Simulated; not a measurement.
# Ta2NiO2, PBE0: a self-consistent calculation at fixed positions

Program: an electronic-structure code (development build), plane waves with its own PAW datasets. The cell is a crystal's, with a point defect. It was generated, and needn't be a real material.

## Input

Lengths are in Å, energies in eV and positions fractional. Keys for the starting density, mixing and convergence are left out.

```yaml
crystal:
  lattice:
    - [0.008433, 0.04479, 3.195137]
    - [-0.04532, -3.347243, -0.047636]
    - [5.589463, 1.725288, -1.559094]
  atoms:
    - { symbol: Ta, position: [0.386651, 0.362523, 0.712746] }
    - { symbol: Ta, position: [0.680884, 0.631297, 0.310674] }
    - { symbol: Ni, position: [0.064065, 0.993915, 0.00712], spin: 2.0 }
    - { symbol: O, position: [0.982447, 0.452423, 0.994825] }
    - { symbol: O, position: [0.809073, 0.796624, 0.669371] }
kpoints:
  mp_grid: { grid: [4, 3, 2], shift: [0, 0, 0] }
magnetization:
  spin_polarized: true
scf:
  occupations: { method: fermi_dirac }
hamiltonian:
  pseudopotentials: { kind: paw }
  xc: pbe0
basis:
  ecutwfc: 420
```

## Result

The hybrid ran on the mesh above. Its free energy and density were then corrected to a 6×6×3 mesh, by adding the change that a PBE run showed between the two meshes.

- Free energy: -26830.3086 eV per cell, -5366.0617 eV per atom (its zero depends on the PAW datasets)
- Valence electrons: 56
- k-points at the start of the run: 14
- Spin: collinear, with every site's spin moment under 0.01 μB

Electrons near each atom are the smooth valence density's integral over a sphere (radii in Å: Ta 1.40, Ni 1.38, O 0.95). The spheres may overlap, only waves up to 11 Å⁻¹ are summed, and the values aren't ionic charges.

| Atom | Electrons |
|---|---|
| Ta 1 | 11.17 |
| Ta 2 | 11.08 |
| Ni 3 | 19.69 |
| O 4 | 6.07 |
| O 5 | 5.88 |

Long-wave Fourier components of the smooth valence density, as its integral over the cell times exp(-iG·r), in electrons:

| h k l | d, Å | Re | Im |
|---|---|---|---|
| 0 0 1 | 5.569 | 12.9 | 4.54 |
| 0 1 -1 | 3.228 | 5.89 | -3.81 |
| 0 1 0 | 3.181 | 1.98 | 3.23 |
| 1 0 0 | 3.074 | 10.8 | 0.84 |
| 1 0 -1 | 3.067 | 12.6 | -6.77 |
| 0 0 2 | 2.785 | 5.60 | -2.82 |
| 0 1 -2 | 2.519 | 14.8 | 1.39 |
| 0 1 1 | 2.453 | 13.9 | -2.71 |
| 1 0 1 | 2.427 | 19.6 | -7.82 |
| 1 0 -2 | 2.416 | 20.6 | -4.89 |
| 1 -1 0 | 2.343 | 19.6 | -6.80 |
| 1 1 -1 | 2.278 | 19.5 | -4.72 |
| 1 -1 1 | 2.177 | 2.33 | -0.74 |
| 1 -1 -1 | 2.143 | 3.47 | -6.09 |

This state isn't known to be the ground state.
